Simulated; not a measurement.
# Ga4Li4Se8, a composed functional: a self-consistent calculation at fixed positions

Program: an electronic-structure code (development build), plane waves with its own PAW datasets. The cell is a known structure type with other elements put in, at an estimated volume. It was generated, and needn't be a real material.

## Input

Lengths are in Å, energies in eV and positions fractional. Keys for the starting density, mixing and convergence are left out.

```yaml
crystal:
  lattice:
    - [6.786918, 0.0, 0.0]
    - [0.0, 8.193213, 0.0]
    - [0.0, 0.0, 6.478691]
  atoms:
    - { symbol: Ga, position: [0.07347, 0.87402, 0.62281] }
    - { symbol: Ga, position: [0.92653, 0.12598, 0.12281] }
    - { symbol: Ga, position: [0.42653, 0.37402, 0.12281] }
    - { symbol: Ga, position: [0.57347, 0.62598, 0.62281] }
    - { symbol: Li, position: [0.417, 0.877, 0.116] }
    - { symbol: Li, position: [0.583, 0.123, 0.616] }
    - { symbol: Li, position: [0.083, 0.377, 0.616] }
    - { symbol: Li, position: [0.917, 0.623, 0.116] }
    - { symbol: Se, position: [0.0662, 0.8836, 0.9894] }
    - { symbol: Se, position: [0.9338, 0.1164, 0.4894] }
    - { symbol: Se, position: [0.4338, 0.3836, 0.4894] }
    - { symbol: Se, position: [0.5662, 0.6164, 0.9894] }
    - { symbol: Se, position: [0.9056, 0.6367, 0.508] }
    - { symbol: Se, position: [0.0944, 0.3633, 0.008] }
    - { symbol: Se, position: [0.5944, 0.1367, 0.008] }
    - { symbol: Se, position: [0.4056, 0.8633, 0.508] }
kpoints:
  mp_grid: { grid: [3, 3, 3], shift: [0.0, 0.0, 0.0] }
magnetization:
  spin_polarized: false
scf:
  occupations: { method: fermi_dirac }
  lower_state_search: "off"
hamiltonian:
  pseudopotentials: { kind: paw }
  xc: { exchange: { rpw86: 0.82, rpbe: 0.18 }, correlation: lyp }
basis:
  ecutwfc: 420
```

## Result

- Free energy: -60055.8430 eV per cell, -3753.4902 eV per atom (its zero depends on the PAW datasets)
- Energy extrapolated to zero smearing: -60055.8430 eV per cell
- Valence electrons: 192
- k-points at the start of the run: 8
- Spin: not polarised

Electrons near each atom are the smooth valence density's integral over a sphere (radii in Å: Ga 1.40, Li 1.40, Se 1.40). The spheres may overlap, only waves up to 11 Å⁻¹ are summed, and the values aren't ionic charges.

| Atom | Electrons |
|---|---|
| Ga 1 | 12.26 |
| Ga 2 | 12.26 |
| Ga 3 | 12.26 |
| Ga 4 | 12.26 |
| Li 5 | 2.82 |
| Li 6 | 2.82 |
| Li 7 | 2.82 |
| Li 8 | 2.82 |
| Se 9 | 15.18 |
| Se 10 | 15.18 |
| Se 11 | 15.18 |
| Se 12 | 15.18 |
| Se 13 | 15.16 |
| Se 14 | 15.16 |
| Se 15 | 15.16 |
| Se 16 | 15.16 |

Long-wave Fourier components of the smooth valence density, as its integral over the cell times exp(-iG·r), in electrons:

| h k l | d, Å | Re | Im |
|---|---|---|---|
| 1 1 0 | 5.227 | 29.9 | 0.00 |
| 1 -1 0 | 5.227 | 29.9 | 0.00 |
| 0 1 1 | 5.082 | -22.1 | -22.6 |
| 0 1 -1 | 5.082 | 22.1 | -22.6 |
| 0 2 0 | 4.097 | -2.29 | 0.00 |
| 1 1 1 | 4.068 | 8.99 | 10.2 |
| 1 1 -1 | 4.068 | -8.99 | 10.2 |
| 1 -1 1 | 4.068 | 8.99 | 10.2 |
| 1 -1 -1 | 4.068 | -8.99 | 10.2 |
| 1 2 0 | 3.507 | 67.3 | 0.00 |
| 1 -2 0 | 3.507 | -67.3 | 0.00 |
| 2 0 0 | 3.393 | 76.6 | 0.00 |
| 0 0 2 | 3.239 | 93.2 | -43.8 |
| 2 1 0 | 3.135 | 6.67 | 0.00 |

This state isn't known to be the ground state.
